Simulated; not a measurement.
# K2HgO2, PBE: a self-consistent calculation at fixed positions

Program: an electronic-structure code (development build), plane waves with its own PAW datasets. The cell matches entry 1537420 of the Crystallography Open Database, at 0.985 times its volume per atom.

## Input

Lengths are in Å, energies in eV and positions fractional. Keys for the starting density, mixing and convergence are left out.

```yaml
crystal:
  lattice:
    - [0.0, 3.908267, 0.0]
    - [3.908267, 0.0, 0.0]
    - [1.954134, 1.954134, -6.905136]
  atoms:
    - { symbol: K, position: [0.331, 0.331, 0.338] }
    - { symbol: K, position: [0.669, 0.669, 0.662] }
    - { symbol: Hg, position: [0.0, 0.0, 0.0] }
    - { symbol: O, position: [0.141, 0.141, 0.718] }
    - { symbol: O, position: [0.859, 0.859, 0.282] }
kpoints:
  mp_grid: { grid: [5, 5, 3], shift: [0.5, 0.5, 0.5] }
magnetization:
  spin_polarized: false
scf:
  occupations: { method: fermi_dirac }
  lower_state_search: "off"
hamiltonian:
  pseudopotentials: { kind: paw }
  xc: pbe
basis:
  ecutwfc: 420
```

## Result

- Free energy: -18024.3245 eV per cell, -3604.8649 eV per atom (its zero depends on the PAW datasets)
- Energy extrapolated to zero smearing: -18024.3245 eV per cell
- Valence electrons: 50
- k-points at the start of the run: 24
- Spin: not polarised

Electrons near each atom are the smooth valence density's integral over a sphere (radii in Å: K 1.40, Hg 1.40, O 0.95). The spheres may overlap, only waves up to 11 Å⁻¹ are summed, and the values aren't ionic charges.

| Atom | Electrons |
|---|---|
| K 1 | 7.89 |
| K 2 | 7.89 |
| Hg 3 | 18.94 |
| O 4 | 5.61 |
| O 5 | 5.61 |

Long-wave Fourier components of the smooth valence density, as its integral over the cell times exp(-iG·r), in electrons:

| h k l | d, Å | Re | Im |
|---|---|---|---|
| 0 0 1 | 6.905 | 7.44 | 0.00 |
| 0 1 0 | 3.761 | 15.2 | 0.00 |
| 0 1 1 | 3.761 | 15.2 | 0.00 |
| 1 0 0 | 3.761 | 15.2 | 0.00 |
| 1 0 1 | 3.761 | 15.2 | 0.00 |
| 0 0 2 | 3.453 | -0.59 | 0.00 |
| 0 1 2 | 2.979 | 14.4 | 0.00 |
| 0 1 -1 | 2.979 | 14.4 | 0.00 |
| 1 0 2 | 2.979 | 14.4 | 0.00 |
| 1 0 -1 | 2.979 | 14.4 | 0.00 |
| 1 1 1 | 2.764 | 29.3 | 0.00 |
| 1 -1 0 | 2.764 | 29.3 | 0.00 |
| 1 1 0 | 2.566 | 4.56 | 0.00 |
| 1 1 2 | 2.566 | 4.56 | 0.00 |

This state isn't known to be the ground state.
